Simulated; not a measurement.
# ScSe, PBE: a self-consistent calculation at fixed positions

Program: an electronic-structure code (development build), plane waves with its own PAW datasets. The cell is a known structure type with other elements put in, at an estimated volume. It was generated, and needn't be a real material.

## Input

Lengths are in Å, energies in eV and positions fractional. Keys for the starting density, mixing and convergence are left out.

```yaml
crystal:
  lattice:
    - [0.0, 2.697961, 2.697961]
    - [2.697961, 0.0, 2.697961]
    - [2.697961, 2.697961, 0.0]
  atoms:
    - { symbol: Sc, position: [0.5, 0.5, 0.5] }
    - { symbol: Se, position: [0.0, 0.0, 0.0] }
kpoints:
  mp_grid: { grid: [6, 6, 6], shift: [0.0, 0.0, 0.0] }
magnetization:
  spin_polarized: false
scf:
  occupations: { method: fermi_dirac }
  lower_state_search: "off"
hamiltonian:
  pseudopotentials: { kind: paw }
  xc: pbe
basis:
  ecutwfc: 420
```

## Result

- Free energy: -7608.0837 eV per cell, -3804.0419 eV per atom (its zero depends on the PAW datasets)
- Energy extrapolated to zero smearing: -7608.0650 eV per cell
- Valence electrons: 27
- k-points at the start of the run: 16
- Spin: not polarised

Electrons near each atom are the smooth valence density's integral over a sphere (radii in Å: Sc 1.40, Se 1.40). The spheres may overlap, only waves up to 11 Å⁻¹ are summed, and the values aren't ionic charges.

| Atom | Electrons |
|---|---|
| Sc 1 | 9.70 |
| Se 2 | 15.31 |

Long-wave Fourier components of the smooth valence density, as its integral over the cell times exp(-iG·r), in electrons:

| h k l | d, Å | Re | Im |
|---|---|---|---|
| 0 0 1 | 3.115 | 4.65 | 0.00 |
| 0 1 0 | 3.115 | 4.65 | 0.00 |
| 1 0 0 | 3.115 | 4.65 | 0.00 |
| 1 1 1 | 3.115 | 4.65 | 0.00 |
| 0 1 1 | 2.698 | 15.9 | 0.00 |
| 1 0 1 | 2.698 | 15.9 | 0.00 |
| 1 1 0 | 2.698 | 15.9 | 0.00 |
| 0 1 -1 | 1.908 | 11.2 | 0.00 |
| 1 0 -1 | 1.908 | 11.2 | 0.00 |
| 1 1 2 | 1.908 | 11.2 | 0.00 |
| 1 2 1 | 1.908 | 11.2 | 0.00 |
| 1 -1 0 | 1.908 | 11.2 | 0.00 |
| 2 1 1 | 1.908 | 11.2 | 0.00 |
| 0 1 2 | 1.627 | 3.26 | 0.00 |

This state isn't known to be the ground state.
